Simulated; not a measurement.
# S2TlTa2, a composed functional: a self-consistent calculation at fixed positions

Program: an electronic-structure code (development build), plane waves with its own PAW datasets. The cell is a known structure type with other elements put in, then strained and with its atoms displaced. It was generated, and needn't be a real material.

## Input

Lengths are in Å, energies in eV and positions fractional. Keys for the starting density, mixing and convergence are left out.

```yaml
crystal:
  lattice:
    - [0.001185, 3.899723, -7.6e-05]
    - [3.895999, 0.001185, -0.001186]
    - [1.950646, 1.950586, -6.747245]
  atoms:
    - { symbol: S, position: [0.335847, 0.318121, 0.308626] }
    - { symbol: S, position: [0.671443, 0.63416, 0.697348] }
    - { symbol: Tl, position: [0.001715, 0.990817, 0.003253] }
    - { symbol: Ta, position: [0.749812, 0.255277, 0.507455] }
    - { symbol: Ta, position: [0.235917, 0.748054, 0.493948] }
kpoints:
  mp_grid: { grid: [5, 5, 3], shift: [0.0, 0.5, 0.5] }
magnetization:
  spin_polarized: false
scf:
  occupations: { method: fermi_dirac }
  lower_state_search: "off"
hamiltonian:
  pseudopotentials: { kind: paw }
  xc: { exchange: r2scan, correlation: pbe }
basis:
  ecutwfc: 500
```

## Result

- Free energy: -33153.4810 eV per cell, -6630.6962 eV per atom (its zero depends on the PAW datasets)
- Energy extrapolated to zero smearing: -33153.4333 eV per cell
- Valence electrons: 51
- k-points at the start of the run: 38
- Spin: not polarised

Electrons near each atom are the smooth valence density's integral over a sphere (radii in Å: S 1.32, Tl 1.40, Ta 1.40). The spheres may overlap, only waves up to 11 Å⁻¹ are summed, and the values aren't ionic charges.

| Atom | Electrons |
|---|---|
| S 1 | 5.97 |
| S 2 | 5.95 |
| Tl 3 | 11.15 |
| Ta 4 | 11.88 |
| Ta 5 | 11.91 |

Long-wave Fourier components of the smooth valence density, as its integral over the cell times exp(-iG·r), in electrons:

| h k l | d, Å | Re | Im |
|---|---|---|---|
| 0 0 1 | 6.747 | -14.6 | -0.07 |
| 1 0 1 | 3.746 | 2.36 | -0.13 |
| 1 0 0 | 3.746 | 5.68 | 0.02 |
| 0 1 1 | 3.744 | 5.28 | -0.27 |
| 0 1 0 | 3.743 | 4.17 | -0.09 |
| 0 0 2 | 3.373 | 18.1 | -0.26 |
| 1 0 2 | 2.946 | 13.2 | -0.58 |
| 1 0 -1 | 2.946 | 11.7 | 0.04 |
| 0 1 2 | 2.946 | 10.2 | 0.70 |
| 0 1 -1 | 2.944 | 11.4 | 1.37 |
| 1 1 1 | 2.757 | -0.90 | 0.34 |
| 1 -1 0 | 2.755 | -0.99 | -1.95 |
| 1 1 2 | 2.553 | 15.5 | 0.21 |
| 1 1 0 | 2.552 | 14.6 | 0.40 |

This state isn't known to be the ground state.
